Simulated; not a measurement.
# Sn2H8, a composed functional: a self-consistent calculation at fixed positions

Program: an electronic-structure code (development build), plane waves with its own PAW datasets. The cell is a crystal's, with a point defect. It was generated, and needn't be a real material.

## Input

Lengths are in Å, energies in eV and positions fractional. Keys for the starting density, mixing and convergence are left out.

```yaml
crystal:
  lattice:
    - [-0.021148, 4.625339, 0.03172]
    - [4.446956, -2.333305, 0.024012]
    - [-0.232368, 2.260107, -7.768305]
  atoms:
    - { symbol: Sn, position: [0.966183, 0.784617, 0.759839] }
    - { symbol: H, position: [0.073857, 0.252822, 0.250241] }
    - { symbol: H, position: [0.966069, 0.451846, 0.807181] }
    - { symbol: H, position: [0.327091, 0.073806, 0.692627] }
    - { symbol: H, position: [0.038007, 0.556447, 0.203087] }
    - { symbol: H, position: [0.699929, 0.939768, 0.308504] }
    - { symbol: H, position: [0.724679, 0.65057, 0.578177] }
    - { symbol: Sn, position: [0.652038, 0.818144, 0.933688] }
    - { symbol: H, position: [0.242273, 0.33987, 0.43218] }
    - { symbol: H, position: [0.317857, 0.144738, 0.077384] }
kpoints:
  mp_grid: { grid: [5, 4, 3], shift: [0.0, 0.0, 0.0] }
magnetization:
  spin_polarized: false
scf:
  occupations: { method: fermi_dirac, width: 0.1382 }
  lower_state_search: "off"
hamiltonian:
  pseudopotentials: { kind: paw }
  xc: { exchange: { slater: 0.64, pbe: 0.36 }, correlation: lyp }
basis:
  ecutwfc: 420
```

## Result

- Free energy: -11880.1038 eV per cell, -1188.0104 eV per atom (its zero depends on the PAW datasets)
- Energy extrapolated to zero smearing: -11880.0068 eV per cell
- Valence electrons: 36
- k-points at the start of the run: 31
- Spin: not polarised

Electrons near each atom are the smooth valence density's integral over a sphere (radii in Å: Sn 1.40, H 0.66). The spheres may overlap, only waves up to 11 Å⁻¹ are summed, and the values aren't ionic charges.

| Atom | Electrons |
|---|---|
| Sn 1 | 14.04 |
| H 2 | 0.41 |
| H 3 | 0.59 |
| H 4 | 0.65 |
| H 5 | 0.42 |
| H 6 | 0.42 |
| H 7 | 0.52 |
| Sn 8 | 13.55 |
| H 9 | 0.44 |
| H 10 | 0.45 |

Long-wave Fourier components of the smooth valence density, as its integral over the cell times exp(-iG·r), in electrons:

| h k l | d, Å | Re | Im |
|---|---|---|---|
| 0 0 1 | 7.781 | 11.4 | 16.2 |
| 0 1 0 | 4.433 | 6.14 | 18.3 |
| 1 -1 1 | 3.985 | 10.9 | 12.2 |
| 1 0 0 | 3.979 | 5.11 | 9.16 |
| 1 -1 0 | 3.975 | 9.63 | -0.51 |
| 1 0 1 | 3.922 | -9.81 | 13.5 |
| 0 1 -1 | 3.916 | 17.8 | 4.79 |
| 0 0 2 | 3.891 | -4.84 | 7.92 |
| 0 1 1 | 3.791 | -9.44 | 11.6 |
| 1 0 -1 | 3.256 | 1.50 | 0.06 |
| 1 -1 2 | 3.233 | -5.59 | 15.3 |
| 1 -1 -1 | 3.217 | -3.49 | 0.58 |
| 1 0 2 | 3.164 | -18.6 | 0.64 |
| 0 1 -2 | 2.980 | 6.50 | -5.12 |

This state isn't known to be the ground state.
